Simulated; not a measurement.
# Te2Sn2Zn2, a composed functional: a self-consistent calculation at fixed positions

Program: an electronic-structure code (development build), plane waves with its own PAW datasets. The cell is a known structure type with other elements put in, at an estimated volume. It was generated, and needn't be a real material.

## Input

Lengths are in Å, energies in eV and positions fractional. Keys for the starting density, mixing and convergence are left out.

```yaml
crystal:
  lattice:
    - [4.073379, 0.0, 0.0]
    - [0.0, 4.073379, 0.0]
    - [0.0, 0.0, 8.732099]
  atoms:
    - { symbol: Te, position: [0.0, 0.5, 0.6287] }
    - { symbol: Te, position: [0.5, 0.0, 0.3713] }
    - { symbol: Sn, position: [0.0, 0.0, 0.0] }
    - { symbol: Sn, position: [0.5, 0.5, 0.0] }
    - { symbol: Zn, position: [0.0, 0.5, 0.2734] }
    - { symbol: Zn, position: [0.5, 0.0, 0.7266] }
kpoints:
  mp_grid: { grid: [5, 5, 2], shift: [0.5, 0.5, 0.0] }
magnetization:
  spin_polarized: false
scf:
  occupations: { method: fermi_dirac }
  lower_state_search: "off"
hamiltonian:
  pseudopotentials: { kind: paw }
  xc:
    exchange: { pbe: { weight: 1.0, kappa: 0.569, mu: 0.2507 } }
    correlation: pbe
basis:
  ecutwfc: 420
```

## Result

- Free energy: -32734.8146 eV per cell, -5455.8024 eV per atom (its zero depends on the PAW datasets)
- Energy extrapolated to zero smearing: -32734.7635 eV per cell
- Valence electrons: 84
- k-points at the start of the run: 12
- Spin: not polarised

Electrons near each atom are the smooth valence density's integral over a sphere (radii in Å: Te 1.40, Sn 1.40, Zn 1.40). The spheres may overlap, only waves up to 11 Å⁻¹ are summed, and the values aren't ionic charges.

| Atom | Electrons |
|---|---|
| Te 1 | 13.98 |
| Te 2 | 13.98 |
| Sn 3 | 12.29 |
| Sn 4 | 12.29 |
| Zn 5 | 11.01 |
| Zn 6 | 11.01 |

Long-wave Fourier components of the smooth valence density, as its integral over the cell times exp(-iG·r), in electrons:

| h k l | d, Å | Re | Im |
|---|---|---|---|
| 0 0 1 | 8.732 | 1.99 | 0.00 |
| 0 0 2 | 4.366 | 0.84 | 0.00 |
| 0 1 1 | 3.692 | 0.00 | 2.50 |
| 0 1 -1 | 3.692 | 0.00 | -2.50 |
| 1 0 1 | 3.692 | 0.00 | -2.50 |
| 1 0 -1 | 3.692 | 0.00 | 2.50 |
| 0 1 2 | 2.978 | 0.00 | 13.8 |
| 0 1 -2 | 2.978 | 0.00 | -13.8 |
| 1 0 2 | 2.978 | 0.00 | -13.8 |
| 1 0 -2 | 2.978 | 0.00 | 13.8 |
| 0 0 3 | 2.911 | 36.7 | 0.00 |
| 1 1 0 | 2.880 | -18.8 | 0.00 |
| 1 -1 0 | 2.880 | -18.8 | 0.00 |
| 1 1 1 | 2.735 | 29.0 | 0.00 |

This state isn't known to be the ground state.
